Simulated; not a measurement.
# I6Cs2Te, r2SCAN: a self-consistent calculation at fixed positions

Program: an electronic-structure code (development build), plane waves with its own PAW datasets. The cell matches entry 1534979 of the Crystallography Open Database, at 0.983 times its volume per atom.

## Input

Lengths are in Å, energies in eV and positions fractional. Keys for the starting density, mixing and convergence are left out.

```yaml
crystal:
  lattice:
    - [0.0, 5.817311, 5.817311]
    - [5.817311, 0.0, 5.817311]
    - [5.817311, 5.817311, 0.0]
  atoms:
    - { symbol: I, position: [0.75, 0.25, 0.25] }
    - { symbol: I, position: [0.25, 0.75, 0.25] }
    - { symbol: I, position: [0.25, 0.75, 0.75] }
    - { symbol: I, position: [0.75, 0.25, 0.75] }
    - { symbol: I, position: [0.25, 0.25, 0.75] }
    - { symbol: I, position: [0.75, 0.75, 0.25] }
    - { symbol: Cs, position: [0.25, 0.25, 0.25] }
    - { symbol: Cs, position: [0.75, 0.75, 0.75] }
    - { symbol: Te, position: [0.0, 0.0, 0.0] }
kpoints:
  mp_grid: { grid: [3, 3, 3], shift: [0.0, 0.0, 0.0] }
magnetization:
  spin_polarized: false
scf:
  occupations: { method: fermi_dirac }
  lower_state_search: "off"
hamiltonian:
  pseudopotentials: { kind: paw }
  xc: r2scan
basis:
  ecutwfc: 500
```

## Result

- Free energy: -63543.2780 eV per cell, -7060.3642 eV per atom (its zero depends on the PAW datasets)
- Energy extrapolated to zero smearing: -63543.2779 eV per cell
- Valence electrons: 136
- k-points at the start of the run: 4
- Spin: not polarised

Electrons near each atom are the smooth valence density's integral over a sphere (radii in Å: I 1.40, Cs 1.40, Te 1.40). The spheres may overlap, only waves up to 11 Å⁻¹ are summed, and the values aren't ionic charges.

| Atom | Electrons |
|---|---|
| I 1 | 15.10 |
| I 2 | 15.10 |
| I 3 | 15.10 |
| I 4 | 15.10 |
| I 5 | 15.10 |
| I 6 | 15.10 |
| Cs 7 | 6.68 |
| Cs 8 | 6.68 |
| Te 9 | 13.87 |

Long-wave Fourier components of the smooth valence density, as its integral over the cell times exp(-iG·r), in electrons:

| h k l | d, Å | Re | Im |
|---|---|---|---|
| 0 1 0 | 6.717 | 13.9 | 0.00 |
| 1 0 0 | 6.717 | 13.9 | 0.00 |
| 1 1 1 | 6.717 | 13.9 | 0.00 |
| 0 0 1 | 6.717 | 13.9 | 0.00 |
| 0 1 1 | 5.817 | 29.6 | 0.00 |
| 1 0 1 | 5.817 | 29.6 | 0.00 |
| 1 1 0 | 5.817 | 29.6 | 0.00 |
| 1 1 2 | 4.114 | -4.37 | 0.00 |
| 1 -1 0 | 4.114 | -4.37 | 0.00 |
| 0 1 -1 | 4.114 | -4.37 | 0.00 |
| 1 0 -1 | 4.114 | -4.37 | 0.00 |
| 1 2 1 | 4.114 | -4.37 | 0.00 |
| 2 1 1 | 4.114 | -4.37 | 0.00 |
| 0 2 1 | 3.508 | 10.4 | 0.00 |

This state isn't known to be the ground state.
